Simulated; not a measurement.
# CoS4Mo2, PBE0: a self-consistent calculation at fixed positions

Program: an electronic-structure code (development build), plane waves with its own PAW datasets. The cell is strained, with displaced atoms. It was generated, and needn't be a real material.

## Input

Lengths are in Å, energies in eV and positions fractional. Keys for the starting density, mixing and convergence are left out.

```yaml
crystal:
  lattice:
    - [0.002143, 3.284498, -0.009791]
    - [3.663882, -1.655256, 5.102943]
    - [2.859379, 0.017287, -5.120591]
  atoms:
    - { symbol: Co, position: [0.979851, 0.03757, 0.014057] }
    - { symbol: S, position: [0.400579, 0.735812, 0.027781] }
    - { symbol: S, position: [0.693529, 0.312608, 0.069879] }
    - { symbol: S, position: [0.08096, 0.197157, 0.464902] }
    - { symbol: S, position: [0.94012, 0.790325, 0.53842] }
    - { symbol: Mo, position: [0.278412, 0.498777, 0.307805] }
    - { symbol: Mo, position: [0.786833, 0.497378, 0.704829] }
kpoints:
  mp_grid: { grid: [4, 2, 2], shift: [0, 0, 0] }
magnetization:
  spin_polarized: false
scf:
  occupations: { method: fermi_dirac }
hamiltonian:
  pseudopotentials: { kind: paw }
  xc: pbe0
basis:
  ecutwfc: 420
```

## Result

The hybrid ran on the mesh above. Its free energy and density were then corrected to a 6×3×4 mesh, by adding the change that a PBE run showed between the two meshes.

- Free energy: -18651.9185 eV per cell, -2664.5598 eV per atom (its zero depends on the PAW datasets)
- Valence electrons: 69
- k-points at the start of the run: 12
- Spin: not polarised

Electrons near each atom are the smooth valence density's integral over a sphere (radii in Å: Co 1.39, S 1.32, Mo 1.40). The spheres may overlap, only waves up to 11 Å⁻¹ are summed, and the values aren't ionic charges.

| Atom | Electrons |
|---|---|
| Co 1 | 16.84 |
| S 2 | 5.50 |
| S 3 | 6.09 |
| S 4 | 5.54 |
| S 5 | 5.55 |
| Mo 6 | 13.36 |
| Mo 7 | 12.77 |

Long-wave Fourier components of the smooth valence density, as its integral over the cell times exp(-iG·r), in electrons:

| h k l | d, Å | Re | Im |
|---|---|---|---|
| 0 1 0 | 5.685 | -7.66 | -3.43 |
| 0 0 1 | 5.311 | 7.68 | -3.73 |
| 0 1 -1 | 5.111 | 20.5 | -2.06 |
| 0 1 1 | 3.253 | 12.9 | -3.45 |
| 1 -1 0 | 3.157 | 11.8 | 4.93 |
| 1 0 0 | 3.154 | 15.1 | 2.21 |
| 0 2 -1 | 3.116 | 6.81 | -4.69 |
| 0 1 -2 | 2.929 | 23.5 | 0.36 |
| 1 -1 1 | 2.872 | 20.0 | 1.63 |
| 1 0 -1 | 2.858 | 18.4 | 0.62 |
| 0 2 0 | 2.843 | 17.4 | -4.31 |
| 0 0 2 | 2.655 | 7.93 | -3.68 |
| 1 0 1 | 2.586 | -5.66 | 4.85 |
| 1 -1 -1 | 2.579 | -6.50 | 7.26 |

This state isn't known to be the ground state.
